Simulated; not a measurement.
# CsHgN3O6, PBE: a self-consistent calculation at fixed positions

Program: an electronic-structure code (development build), plane waves with its own PAW datasets. The cell is strained, with displaced atoms. It was generated, and needn't be a real material.

## Input

Lengths are in Å, energies in eV and positions fractional. Keys for the starting density, mixing and convergence are left out.

```yaml
crystal:
  lattice:
    - [5.388716, -0.044681, 0.029287]
    - [-0.044681, 5.511649, -0.024123]
    - [0.029287, -0.024123, 5.434875]
  atoms:
    - { symbol: Cs, position: [0.017337, 0.018876, 0.984121] }
    - { symbol: Hg, position: [0.523049, 0.498798, 0.509846] }
    - { symbol: "N", position: [0.002916, 0.518381, 0.489972] }
    - { symbol: "N", position: [0.511654, 0.006268, 0.491414] }
    - { symbol: "N", position: [0.515257, 0.502391, 0.969451] }
    - { symbol: O, position: [0.986078, 0.221967, 0.473099] }
    - { symbol: O, position: [0.996194, 0.776344, 0.503818] }
    - { symbol: O, position: [0.471592, 0.993161, 0.251238] }
    - { symbol: O, position: [0.473838, 0.045499, 0.769905] }
    - { symbol: O, position: [0.228995, 0.50425, 0.996509] }
    - { symbol: O, position: [0.718295, 0.483388, 0.98984] }
kpoints:
  mp_grid: { grid: [4, 3, 4], shift: [0.0, 0.0, 0.0] }
magnetization:
  spin_polarized: false
scf:
  occupations: { method: fermi_dirac }
  lower_state_search: "off"
hamiltonian:
  pseudopotentials: { kind: paw }
  xc: pbe
basis:
  ecutwfc: 420
```

## Result

- Free energy: -24017.2174 eV per cell, -2183.3834 eV per atom (its zero depends on the PAW datasets)
- Energy extrapolated to zero smearing: -24017.0350 eV per cell
- Valence electrons: 80
- k-points at the start of the run: 26
- Spin: not polarised

Electrons near each atom are the smooth valence density's integral over a sphere (radii in Å: Cs 1.40, Hg 1.40, N 1.02, O 0.95). The spheres may overlap, only waves up to 11 Å⁻¹ are summed, and the values aren't ionic charges.

| Atom | Electrons |
|---|---|
| Cs 1 | 6.74 |
| Hg 2 | 18.49 |
| N 3 | 4.71 |
| N 4 | 5.02 |
| N 5 | 5.88 |
| O 6 | 5.35 |
| O 7 | 5.53 |
| O 8 | 5.69 |
| O 9 | 5.44 |
| O 10 | 5.41 |
| O 11 | 6.17 |

Long-wave Fourier components of the smooth valence density, as its integral over the cell times exp(-iG·r), in electrons:

| h k l | d, Å | Re | Im |
|---|---|---|---|
| 0 1 0 | 5.511 | -13.3 | -2.24 |
| 0 0 1 | 5.434 | -14.7 | 1.71 |
| 1 0 0 | 5.388 | -14.9 | 0.94 |
| 0 1 -1 | 3.886 | 4.20 | 0.63 |
| 1 -1 0 | 3.884 | 7.23 | -5.12 |
| 0 1 1 | 3.853 | 5.61 | -3.08 |
| 1 0 1 | 3.847 | 4.54 | -5.50 |
| 1 1 0 | 3.821 | 8.53 | -2.55 |
| 1 0 -1 | 3.806 | 5.12 | -1.34 |
| 1 -1 1 | 3.181 | 0.47 | 4.22 |
| 1 -1 -1 | 3.140 | -4.57 | -0.88 |
| 1 1 1 | 3.128 | -3.56 | 2.02 |
| 1 1 -1 | 3.124 | 0.21 | -1.88 |
| 0 2 0 | 2.756 | 30.3 | -2.64 |

This state isn't known to be the ground state.
